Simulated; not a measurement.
# Rh2Ni, r2SCAN with spin-orbit coupling: a self-consistent calculation at fixed positions

Program: an electronic-structure code (development build), plane waves with its own PAW datasets. The cell is a crystal's, with a point defect. It was generated, and needn't be a real material.

## Input

Lengths are in Å, energies in eV and positions fractional. Keys for the starting density, mixing and convergence are left out.

```yaml
crystal:
  lattice:
    - [-2.234177, 0.061162, 2.138575]
    - [2.30223, -0.023275, 2.206628]
    - [-0.084437, 4.091673, 0.037888]
  atoms:
    - { symbol: Rh, position: [0.997038, 0.984288, 0.485982] }
    - { symbol: Rh, position: [0.491876, 0.509334, 0.986595] }
    - { symbol: Ni, position: [0.523783, 0.497601, 0.486124] }
kpoints:
  mp_grid: { grid: [6, 6, 5], shift: [0.0, 0.5, 0.0] }
magnetization:
  noncollinear: true
  spin_orbit: true
scf:
  occupations: { method: fermi_dirac }
hamiltonian:
  pseudopotentials: { kind: paw_fr }
  xc: r2scan
basis:
  ecutwfc: 500
```

## Result

- Free energy: -18655.8251 eV per cell, -6218.6084 eV per atom (its zero depends on the PAW datasets)
- Energy extrapolated to zero smearing: -18655.7422 eV per cell
- Valence electrons: 52
- k-points at the start of the run: 90
- Spin: spinor wavefunctions, with every site's spin moment under 0.01 μB

Electrons near each atom are the smooth valence density's integral over a sphere (radii in Å: Rh 1.40, Ni 1.38). The spheres may overlap, only waves up to 11 Å⁻¹ are summed, and the values aren't ionic charges.

| Atom | Electrons |
|---|---|
| Rh 1 | 16.74 |
| Rh 2 | 16.66 |
| Ni 3 | 19.70 |

Long-wave Fourier components of the smooth valence density, as its integral over the cell times exp(-iG·r), in electrons:

| h k l | d, Å | Re | Im |
|---|---|---|---|
| 0 0 1 | 4.089 | -15.2 | -1.38 |
| 0 1 0 | 3.186 | -14.0 | 1.56 |
| 1 0 0 | 3.088 | -13.6 | 1.70 |
| 0 1 -1 | 2.530 | -5.73 | 0.30 |
| 1 0 1 | 2.514 | -5.60 | -2.96 |
| 0 1 1 | 2.496 | -5.53 | -0.65 |
| 1 0 -1 | 2.418 | -5.55 | -1.95 |
| 1 -1 0 | 2.266 | 27.2 | -1.66 |
| 1 1 0 | 2.172 | 26.1 | -0.67 |
| 0 0 2 | 2.044 | 24.1 | 4.22 |
| 1 -1 1 | 2.016 | -10.6 | 2.06 |
| 1 -1 -1 | 1.950 | -9.83 | 3.78 |
| 1 1 1 | 1.933 | -10.0 | -0.33 |
| 1 1 -1 | 1.903 | -9.80 | 1.45 |

A later search on this cell and these settings reached a state 18 meV per atom lower, so the state above isn't the ground state.
